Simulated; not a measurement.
# Au4Yb4Mg3, PBE: a self-consistent calculation at fixed positions

Program: an electronic-structure code (development build), plane waves with its own PAW datasets. The cell is a crystal's, with a point defect. It was generated, and needn't be a real material.

## Input

Lengths are in Å, energies in eV and positions fractional. Keys for the starting density, mixing and convergence are left out.

```yaml
crystal:
  lattice:
    - [7.478037, -0.052816, 0.089718]
    - [-0.0312, 4.581728, 0.084113]
    - [0.105052, 0.166721, 8.577363]
  atoms:
    - { symbol: Au, position: [0.237844, 0.207971, 0.371796] }
    - { symbol: Au, position: [0.23224, 0.742882, 0.86985] }
    - { symbol: Au, position: [0.758725, 0.220342, 0.114653] }
    - { symbol: Au, position: [0.736595, 0.78914, 0.638241] }
    - { symbol: Yb, position: [0.027573, 0.258686, 0.674156] }
    - { symbol: Yb, position: [0.490848, 0.747454, 0.179635] }
    - { symbol: Yb, position: [0.537744, 0.213955, 0.819462] }
    - { symbol: Yb, position: [0.964918, 0.738079, 0.326313] }
    - { symbol: Mg, position: [0.159808, 0.275354, 0.068245] }
    - { symbol: Mg, position: [0.3832, 0.791755, 0.575835] }
    - { symbol: Mg, position: [0.638941, 0.278469, 0.41174] }
kpoints:
  mp_grid: { grid: [3, 4, 2], shift: [0.0, 0.0, 0.5] }
magnetization:
  spin_polarized: false
scf:
  occupations: { method: fermi_dirac }
  lower_state_search: "off"
hamiltonian:
  pseudopotentials: { kind: paw }
  xc: pbe
basis:
  ecutwfc: 420
```

## Result

- Free energy: -113554.9659 eV per cell, -10323.1787 eV per atom (its zero depends on the PAW datasets)
- Energy extrapolated to zero smearing: -113554.7325 eV per cell
- Valence electrons: 202
- k-points at the start of the run: 12
- Spin: not polarised

Electrons near each atom are the smooth valence density's integral over a sphere (radii in Å: Au 1.40, Yb 1.40, Mg 1.40). The spheres may overlap, only waves up to 11 Å⁻¹ are summed, and the values aren't ionic charges.

| Atom | Electrons |
|---|---|
| Au 1 | 17.86 |
| Au 2 | 17.82 |
| Au 3 | 17.82 |
| Au 4 | 17.84 |
| Yb 5 | 21.94 |
| Yb 6 | 21.98 |
| Yb 7 | 21.98 |
| Yb 8 | 21.96 |
| Mg 9 | 8.94 |
| Mg 10 | 8.98 |
| Mg 11 | 8.94 |

Long-wave Fourier components of the smooth valence density, as its integral over the cell times exp(-iG·r), in electrons:

| h k l | d, Å | Re | Im |
|---|---|---|---|
| 0 0 1 | 8.571 | -7.65 | -2.45 |
| 1 0 0 | 7.476 | -5.27 | -1.89 |
| 1 0 1 | 5.704 | -16.5 | -6.73 |
| 1 0 -1 | 5.566 | -23.0 | -1.62 |
| 0 1 0 | 4.579 | 10.9 | -7.51 |
| 0 0 2 | 4.285 | -35.5 | -5.21 |
| 0 1 1 | 4.104 | 13.5 | -2.78 |
| 0 1 -1 | 3.976 | -18.1 | -11.6 |
| 1 -1 0 | 3.930 | -10.5 | 9.86 |
| 1 1 0 | 3.880 | -4.23 | -4.83 |
| 1 0 2 | 3.758 | 30.0 | -5.67 |
| 2 0 0 | 3.738 | 10.1 | -17.6 |
| 1 0 -2 | 3.679 | -30.1 | -6.75 |
| 1 -1 -1 | 3.599 | -21.2 | 18.2 |

This state isn't known to be the ground state.
